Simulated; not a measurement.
# RbScSe2, a composed functional: a self-consistent calculation at fixed positions

Program: an electronic-structure code (development build), plane waves with its own PAW datasets. The cell is a known structure type with other elements put in, then strained and with its atoms displaced. It was generated, and needn't be a real material.

## Input

Lengths are in Å, energies in eV and positions fractional. Keys for the starting density, mixing and convergence are left out.

```yaml
crystal:
  lattice:
    - [1.908798, 3.269242, -0.03551]
    - [-2.055907, 3.354175, -0.012589]
    - [0.003839, -2.262562, 7.691972]
  atoms:
    - { symbol: Rb, position: [0.007844, 0.025605, 0.012516] }
    - { symbol: Sc, position: [0.426479, 0.586703, 0.481202] }
    - { symbol: Se, position: [0.226981, 0.243729, 0.67067] }
    - { symbol: Se, position: [0.755138, 0.808485, 0.293298] }
kpoints:
  mp_grid: { grid: [3, 3, 1], shift: [0, 0, 0] }
magnetization:
  spin_polarized: false
scf:
  occupations: { method: fermi_dirac }
hamiltonian:
  pseudopotentials: { kind: paw }
  xc:
    exchange: pbe
    correlation: pbe
    exx: { coeff: 0.472, omega: 0.177 }
basis:
  ecutwfc: 420
```

## Result

The hybrid ran on the mesh above. Its free energy and density were then corrected to a 6×5×3 mesh, by adding the change that a PBE run showed between the two meshes.

- Free energy: -16359.2653 eV per cell, -4089.8163 eV per atom (its zero depends on the PAW datasets)
- Valence electrons: 52
- k-points at the start of the run: 5
- Spin: not polarised

Electrons near each atom are the smooth valence density's integral over a sphere (radii in Å: Rb 1.40, Sc 1.40, Se 1.40). The spheres may overlap, only waves up to 11 Å⁻¹ are summed, and the values aren't ionic charges.

| Atom | Electrons |
|---|---|
| Rb 1 | 7.52 |
| Sc 2 | 9.49 |
| Se 3 | 15.21 |
| Se 4 | 15.30 |

Long-wave Fourier components of the smooth valence density, as its integral over the cell times exp(-iG·r), in electrons:

| h k l | d, Å | Re | Im |
|---|---|---|---|
| 0 0 1 | 7.675 | -13.3 | -3.02 |
| 0 0 2 | 3.837 | -5.19 | -3.19 |
| 0 1 0 | 3.429 | 3.72 | 2.01 |
| 0 1 -1 | 3.317 | -12.2 | 1.75 |
| 1 0 0 | 3.293 | 0.79 | -3.07 |
| 1 1 -1 | 3.282 | 0.23 | 0.22 |
| 1 0 -1 | 3.219 | -11.2 | 3.64 |
| 1 1 0 | 3.168 | -10.8 | 0.87 |
| 0 1 1 | 2.974 | 27.7 | -4.43 |
| 1 1 -2 | 2.887 | 27.6 | -8.33 |
| 1 0 1 | 2.864 | 27.5 | 5.95 |
| 0 1 -2 | 2.766 | 9.94 | -0.18 |
| 1 0 -2 | 2.724 | 10.8 | -3.15 |
| 1 1 1 | 2.669 | 10.4 | -1.10 |

This state isn't known to be the ground state.
